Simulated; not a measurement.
# S8Cr5B, r2SCAN: a self-consistent calculation at fixed positions

Program: an electronic-structure code (development build), plane waves with its own PAW datasets. The cell is a known structure type with other elements put in, at an estimated volume. It was generated, and needn't be a real material.

## Input

Lengths are in Å, energies in eV and positions fractional. Keys for the starting density, mixing and convergence are left out.

```yaml
crystal:
  lattice:
    - [0.0, 3.266888, 0.0]
    - [8.447792, -1.633444, 0.0]
    - [2.078605, 0.0, -7.968482]
  atoms:
    - { symbol: S, position: [0.2406, 0.4812, 0.8409] }
    - { symbol: S, position: [0.7594, 0.5188, 0.1591] }
    - { symbol: Cr, position: [0.0, 0.0, 0.0] }
    - { symbol: Cr, position: [0.2947, 0.5894, 0.3356] }
    - { symbol: Cr, position: [0.7053, 0.4106, 0.6644] }
    - { symbol: S, position: [0.5749, 0.1498, 0.8441] }
    - { symbol: S, position: [0.4251, 0.8502, 0.1559] }
    - { symbol: Cr, position: [0.3408, 0.6816, 0.9839] }
    - { symbol: Cr, position: [0.6592, 0.3184, 0.0161] }
    - { symbol: B, position: [0.5, 0.0, 0.5] }
    - { symbol: S, position: [0.1712, 0.3424, 0.5111] }
    - { symbol: S, position: [0.8288, 0.6576, 0.4889] }
    - { symbol: S, position: [0.0885, 0.177, 0.166] }
    - { symbol: S, position: [0.9115, 0.823, 0.834] }
kpoints:
  mp_grid: { grid: [6, 3, 3], shift: [0.0, 0.0, 0.0] }
magnetization:
  spin_polarized: false
scf:
  occupations: { method: fermi_dirac }
  lower_state_search: "off"
hamiltonian:
  pseudopotentials: { kind: paw }
  xc: r2scan
basis:
  ecutwfc: 500
```

## Result

- Free energy: -24317.0510 eV per cell, -1736.9322 eV per atom (its zero depends on the PAW datasets)
- Energy extrapolated to zero smearing: -24316.7563 eV per cell
- Valence electrons: 121
- k-points at the start of the run: 28
- Spin: not polarised

Electrons near each atom are the smooth valence density's integral over a sphere (radii in Å: S 1.32, Cr 1.40, B 1.15). The spheres may overlap, only waves up to 11 Å⁻¹ are summed, and the values aren't ionic charges.

| Atom | Electrons |
|---|---|
| S 1 | 5.68 |
| S 2 | 5.68 |
| Cr 3 | 14.15 |
| Cr 4 | 14.07 |
| Cr 5 | 14.07 |
| S 6 | 5.68 |
| S 7 | 5.68 |
| Cr 8 | 14.10 |
| Cr 9 | 14.10 |
| B 10 | 1.78 |
| S 11 | 5.58 |
| S 12 | 5.58 |
| S 13 | 5.58 |
| S 14 | 5.58 |

Long-wave Fourier components of the smooth valence density, as its integral over the cell times exp(-iG·r), in electrons:

| h k l | d, Å | Re | Im |
|---|---|---|---|
| 0 1 0 | 8.174 | -22.8 | 0.00 |
| 0 0 1 | 7.968 | 29.5 | 0.00 |
| 0 1 1 | 6.599 | 26.2 | 0.00 |
| 0 1 -1 | 5.099 | 6.24 | 0.00 |
| 0 2 0 | 4.087 | 5.13 | 0.00 |
| 0 2 1 | 4.079 | -23.0 | 0.00 |
| 0 1 2 | 4.001 | -6.44 | 0.00 |
| 0 0 2 | 3.984 | 21.4 | 0.00 |
| 0 2 -1 | 3.313 | 8.79 | 0.00 |
| 0 2 2 | 3.299 | 11.5 | 0.00 |
| 0 1 -2 | 3.271 | 20.7 | 0.00 |
| 1 0 0 | 3.204 | -4.45 | 0.00 |
| 1 -1 0 | 3.204 | -4.45 | 0.00 |
| 1 0 1 | 3.025 | -13.3 | 0.00 |

This state isn't known to be the ground state.
